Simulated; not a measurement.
# La2Ti2N4, a composed functional: a self-consistent calculation at fixed positions

Program: an electronic-structure code (development build), plane waves with its own PAW datasets. The cell is a known structure type with other elements put in, at an estimated volume. It was generated, and needn't be a real material.

## Input

Lengths are in Å, energies in eV and positions fractional. Keys for the starting density, mixing and convergence are left out.

```yaml
crystal:
  lattice:
    - [4.074346, 0.0, 0.0]
    - [0.0, 3.739621, 0.0]
    - [0.0, 0.0, 7.806205]
  atoms:
    - { symbol: La, position: [0.25, 0.75, 0.849] }
    - { symbol: La, position: [0.75, 0.25, 0.151] }
    - { symbol: Ti, position: [0.25, 0.75, 0.414] }
    - { symbol: Ti, position: [0.75, 0.25, 0.586] }
    - { symbol: "N", position: [0.25, 0.25, 0.5255] }
    - { symbol: "N", position: [0.75, 0.75, 0.4745] }
    - { symbol: "N", position: [0.25, 0.75, 0.1632] }
    - { symbol: "N", position: [0.75, 0.25, 0.8368] }
kpoints:
  mp_grid: { grid: [3, 3, 1], shift: [0, 0, 0] }
magnetization:
  spin_polarized: false
scf:
  occupations: { method: fermi_dirac }
hamiltonian:
  pseudopotentials: { kind: paw }
  xc:
    exchange: pbe
    correlation: pbe
    exx: { coeff: 0.275, omega: 0.264 }
basis:
  ecutwfc: 420
```

## Result

The hybrid ran on the mesh above. Its free energy and density were then corrected to a 5×5×3 mesh, by adding the change that a PBE run showed between the two meshes.

- Free energy: -19055.5058 eV per cell, -2381.9382 eV per atom (its zero depends on the PAW datasets)
- Valence electrons: 66
- k-points at the start of the run: 4
- Spin: not polarised

Electrons near each atom are the smooth valence density's integral over a sphere (radii in Å: La 1.40, Ti 1.40, N 1.02). The spheres may overlap, only waves up to 11 Å⁻¹ are summed, and the values aren't ionic charges.

| Atom | Electrons |
|---|---|
| La 1 | 8.22 |
| La 2 | 8.22 |
| Ti 3 | 11.55 |
| Ti 4 | 11.55 |
| N 5 | 4.97 |
| N 6 | 4.97 |
| N 7 | 4.84 |
| N 8 | 4.84 |

Long-wave Fourier components of the smooth valence density, as its integral over the cell times exp(-iG·r), in electrons:

| h k l | d, Å | Re | Im |
|---|---|---|---|
| 0 0 1 | 7.806 | -12.4 | 0.00 |
| 0 0 2 | 3.903 | 8.39 | 0.00 |
| 1 0 1 | 3.612 | -5.51 | 0.00 |
| 1 0 -1 | 3.612 | 5.51 | 0.00 |
| 0 1 1 | 3.373 | 8.09 | 0.00 |
| 0 1 -1 | 3.373 | -8.09 | 0.00 |
| 1 0 2 | 2.818 | 10.9 | 0.00 |
| 1 0 -2 | 2.818 | -10.9 | 0.00 |
| 1 1 0 | 2.755 | 20.2 | 0.00 |
| 1 -1 0 | 2.755 | -20.2 | 0.00 |
| 0 1 2 | 2.700 | -14.3 | 0.00 |
| 0 1 -2 | 2.700 | 14.3 | 0.00 |
| 0 0 3 | 2.602 | -16.7 | 0.00 |
| 1 1 1 | 2.598 | 1.80 | 0.00 |

This state isn't known to be the ground state.
